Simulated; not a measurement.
# CeP3Pd, PBE: a self-consistent calculation at fixed positions

Program: an electronic-structure code (development build), plane waves with its own PAW datasets. The cell is a known structure type with other elements put in, then strained and with its atoms displaced. It was generated, and needn't be a real material.

## Input

Lengths are in Å, energies in eV and positions fractional. Keys for the starting density, mixing and convergence are left out.

```yaml
crystal:
  lattice:
    - [0.001425, 4.462069, 0.000821]
    - [4.460967, 0.001425, 0.002421]
    - [2.228119, 2.230703, -5.668137]
  atoms:
    - { symbol: Ce, position: [0.605299, 0.64275, 0.759556] }
    - { symbol: P, position: [0.745668, 0.22422, 0.518821] }
    - { symbol: P, position: [0.303848, 0.799078, 0.464766] }
    - { symbol: Pd, position: [0.020887, 0.945713, 0.995063] }
    - { symbol: P, position: [0.331537, 0.389374, 0.214685] }
kpoints:
  mp_grid: { grid: [4, 4, 3], shift: [0.0, 0.0, 0.5] }
magnetization:
  spin_polarized: false
scf:
  occupations: { method: fermi_dirac }
  lower_state_search: "off"
hamiltonian:
  pseudopotentials: { kind: paw }
  xc: pbe
basis:
  ecutwfc: 420
```

## Result

- Free energy: -15814.1120 eV per cell, -3162.8224 eV per atom (its zero depends on the PAW datasets)
- Energy extrapolated to zero smearing: -15814.0282 eV per cell
- Valence electrons: 45
- k-points at the start of the run: 26
- Spin: not polarised

Electrons near each atom are the smooth valence density's integral over a sphere (radii in Å: Ce 1.40, P 1.39, Pd 1.40). The spheres may overlap, only waves up to 11 Å⁻¹ are summed, and the values aren't ionic charges.

| Atom | Electrons |
|---|---|
| Ce 1 | 9.61 |
| P 2 | 4.42 |
| P 3 | 4.27 |
| Pd 4 | 16.95 |
| P 5 | 4.27 |

Long-wave Fourier components of the smooth valence density, as its integral over the cell times exp(-iG·r), in electrons:

| h k l | d, Å | Re | Im |
|---|---|---|---|
| 0 0 1 | 5.670 | 9.73 | 5.41 |
| 0 1 0 | 4.153 | 8.20 | 8.34 |
| 1 0 0 | 4.153 | 6.06 | 0.13 |
| 1 0 1 | 4.152 | 6.83 | -5.99 |
| 0 1 1 | 4.150 | 4.80 | 2.94 |
| 1 1 1 | 3.156 | 14.8 | 4.10 |
| 1 -1 0 | 3.154 | 13.6 | -3.31 |
| 0 1 -1 | 2.885 | 13.3 | 4.85 |
| 1 0 -1 | 2.885 | 15.8 | 0.20 |
| 1 0 2 | 2.884 | 14.9 | -2.17 |
| 0 1 2 | 2.882 | 12.8 | 2.34 |
| 0 0 2 | 2.835 | 8.61 | 0.54 |
| 1 1 0 | 2.759 | 13.0 | -0.82 |
| 1 -1 1 | 2.757 | 12.6 | -2.12 |

This state isn't known to be the ground state.
